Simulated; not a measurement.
# Au4Pt8, PBE: a self-consistent calculation at fixed positions

Program: an electronic-structure code (development build), plane waves with its own PAW datasets. The cell is a known structure type with other elements put in, at an estimated volume. It was generated, and needn't be a real material.

## Input

Lengths are in Å, energies in eV and positions fractional. Keys for the starting density, mixing and convergence are left out.

```yaml
crystal:
  lattice:
    - [7.382511, 0.0, 0.0]
    - [0.0, 3.716538, 0.0]
    - [2.451744, 0.0, 6.989806]
  atoms:
    - { symbol: Au, position: [0.624, 0.4938, 0.1243] }
    - { symbol: Au, position: [0.124, 0.5062, 0.6243] }
    - { symbol: Au, position: [0.3729, 0.9941, 0.8731] }
    - { symbol: Au, position: [0.8729, 0.0059, 0.3731] }
    - { symbol: Pt, position: [0.3623, 0.9862, 0.5728] }
    - { symbol: Pt, position: [0.8623, 0.0138, 0.0728] }
    - { symbol: Pt, position: [0.8838, 0.052, 0.6747] }
    - { symbol: Pt, position: [0.3838, 0.948, 0.1747] }
    - { symbol: Pt, position: [0.6366, 0.4464, 0.4209] }
    - { symbol: Pt, position: [0.1366, 0.5536, 0.9209] }
    - { symbol: Pt, position: [0.1128, 0.5585, 0.3235] }
    - { symbol: Pt, position: [0.6128, 0.4415, 0.8235] }
kpoints:
  mp_grid: { grid: [3, 5, 3], shift: [0.0, 0.5, 0.5] }
magnetization:
  spin_polarized: false
scf:
  occupations: { method: fermi_dirac }
  lower_state_search: "off"
hamiltonian:
  pseudopotentials: { kind: paw }
  xc: pbe
basis:
  ecutwfc: 420
```

## Result

- Free energy: -152762.5795 eV per cell, -12730.2150 eV per atom (its zero depends on the PAW datasets)
- Energy extrapolated to zero smearing: -152762.4213 eV per cell
- Valence electrons: 220
- k-points at the start of the run: 15
- Spin: not polarised

Electrons near each atom are the smooth valence density's integral over a sphere (radii in Å: Au 1.40, Pt 1.40). The spheres may overlap, only waves up to 11 Å⁻¹ are summed, and the values aren't ionic charges.

| Atom | Electrons |
|---|---|
| Au 1 | 18.85 |
| Au 2 | 18.85 |
| Au 3 | 18.89 |
| Au 4 | 18.89 |
| Pt 5 | 17.39 |
| Pt 6 | 17.39 |
| Pt 7 | 17.44 |
| Pt 8 | 17.44 |
| Pt 9 | 17.45 |
| Pt 10 | 17.45 |
| Pt 11 | 17.45 |
| Pt 12 | 17.45 |

Long-wave Fourier components of the smooth valence density, as its integral over the cell times exp(-iG·r), in electrons:

| h k l | d, Å | Re | Im |
|---|---|---|---|
| 1 0 1 | 6.033 | 0.49 | 0.41 |
| 1 0 -1 | 4.277 | -32.3 | -0.22 |
| 0 1 0 | 3.716 | 1.73 | 0.00 |
| 0 0 2 | 3.495 | -1.17 | 0.76 |
| 2 0 0 | 3.483 | -1.37 | 0.08 |
| 0 1 1 | 3.281 | 8.26 | 4.61 |
| 0 1 -1 | 3.281 | -8.26 | 4.61 |
| 1 1 0 | 3.279 | 19.2 | 4.58 |
| 1 -1 0 | 3.279 | -19.2 | -4.58 |
| 1 1 1 | 3.164 | 1.05 | -16.2 |
| 1 -1 1 | 3.164 | 1.05 | -16.2 |
| 2 0 2 | 3.016 | 15.9 | 0.81 |
| 1 1 -1 | 2.805 | 1.12 | 1.39 |
| 1 -1 -1 | 2.805 | 1.12 | 1.39 |

This state isn't known to be the ground state.
